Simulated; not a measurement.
# Ni4Pr4, PBE +U: a self-consistent calculation at fixed positions

Program: an electronic-structure code (development build), plane waves with its own PAW datasets. The cell is strained, with displaced atoms. It was generated, and needn't be a real material.

## Input

Lengths are in Å, energies in eV and positions fractional. Keys for the starting density, mixing and convergence are left out.

```yaml
crystal:
  lattice:
    - [7.624012, -0.00718, -0.12425]
    - [1.910943, -5.155766, -0.051368]
    - [0.070855, -0.016829, -4.34761]
  atoms:
    - { symbol: Ni, position: [0.035745, 0.869435, 0.271296], spin: 2.0 }
    - { symbol: Ni, position: [0.535954, 0.882531, 0.23915], spin: 2.0 }
    - { symbol: Ni, position: [0.460923, 0.147124, 0.767863], spin: 2.0 }
    - { symbol: Ni, position: [0.955375, 0.114084, 0.721787], spin: 2.0 }
    - { symbol: Pr, position: [0.191955, 0.270979, 0.222036], spin: 2.0 }
    - { symbol: Pr, position: [0.65761, 0.293993, 0.267281], spin: 2.0 }
    - { symbol: Pr, position: [0.329651, 0.694351, 0.738443], spin: 2.0 }
    - { symbol: Pr, position: [0.829713, 0.697665, 0.751574], spin: 2.0 }
kpoints:
  mp_grid: { grid: [3, 4, 4], shift: [0.5, 0.5, 0.0] }
magnetization:
  spin_polarized: true
scf:
  occupations: { method: fermi_dirac }
hamiltonian:
  pseudopotentials: { kind: paw }
  xc: pbe
  hubbard:
    projectors: all-electron-ortho-atomic
    sites:
      - { species: Ni, l: d, u_eff: 2.29 }
      - { species: Pr, l: f, u_eff: 4.04 }
basis:
  ecutwfc: 420
```

## Result

- Free energy: -51092.2254 eV per cell, -6386.5282 eV per atom (its zero depends on the PAW datasets)
- Energy extrapolated to zero smearing: -51092.1088 eV per cell
- Valence electrons: 124
- k-points at the start of the run: 24
- Spin: collinear
- Total spin moment of the cell: about 8.8 μB

Electrons near each atom are the smooth valence density's integral over a sphere (radii in Å: Ni 1.38, Pr 1.40). The spheres may overlap, only waves up to 11 Å⁻¹ are summed, and the values aren't ionic charges. The spin moments are the program's own, from other spheres that don't overlap.

| Atom | Electrons | Spin moment, μB |
|---|---|---|
| Ni 1 | 17.68 | -0.06 |
| Ni 2 | 17.75 | -0.05 |
| Ni 3 | 17.77 | -0.05 |
| Ni 4 | 17.68 | -0.04 |
| Pr 5 | 10.51 | 2.00 |
| Pr 6 | 10.50 | 2.00 |
| Pr 7 | 10.47 | 2.03 |
| Pr 8 | 10.45 | 2.02 |

Long-wave Fourier components of the smooth valence density, as its integral over the cell times exp(-iG·r), in electrons:

| h k l | d, Å | Re | Im |
|---|---|---|---|
| 1 0 0 | 7.144 | -2.26 | -0.49 |
| 0 1 0 | 5.154 | 35.3 | -1.48 |
| 1 1 0 | 5.108 | 1.24 | 5.37 |
| 0 0 1 | 4.346 | -2.02 | -0.03 |
| 1 0 1 | 3.760 | -7.06 | -0.54 |
| 1 0 -1 | 3.668 | -4.88 | -2.97 |
| 1 -1 0 | 3.624 | 2.94 | -3.73 |
| 2 1 0 | 3.576 | 38.1 | 0.22 |
| 2 0 0 | 3.572 | 36.6 | 2.66 |
| 1 1 1 | 3.356 | -10.0 | 2.66 |
| 0 1 1 | 3.335 | 15.0 | -3.93 |
| 0 1 -1 | 3.310 | -17.7 | 1.55 |
| 1 1 -1 | 3.266 | -6.44 | -2.32 |
| 2 1 1 | 2.808 | 29.6 | 0.37 |

This state isn't known to be the ground state. An open f shell has many self-consistent states, and a run often ends in a higher one.
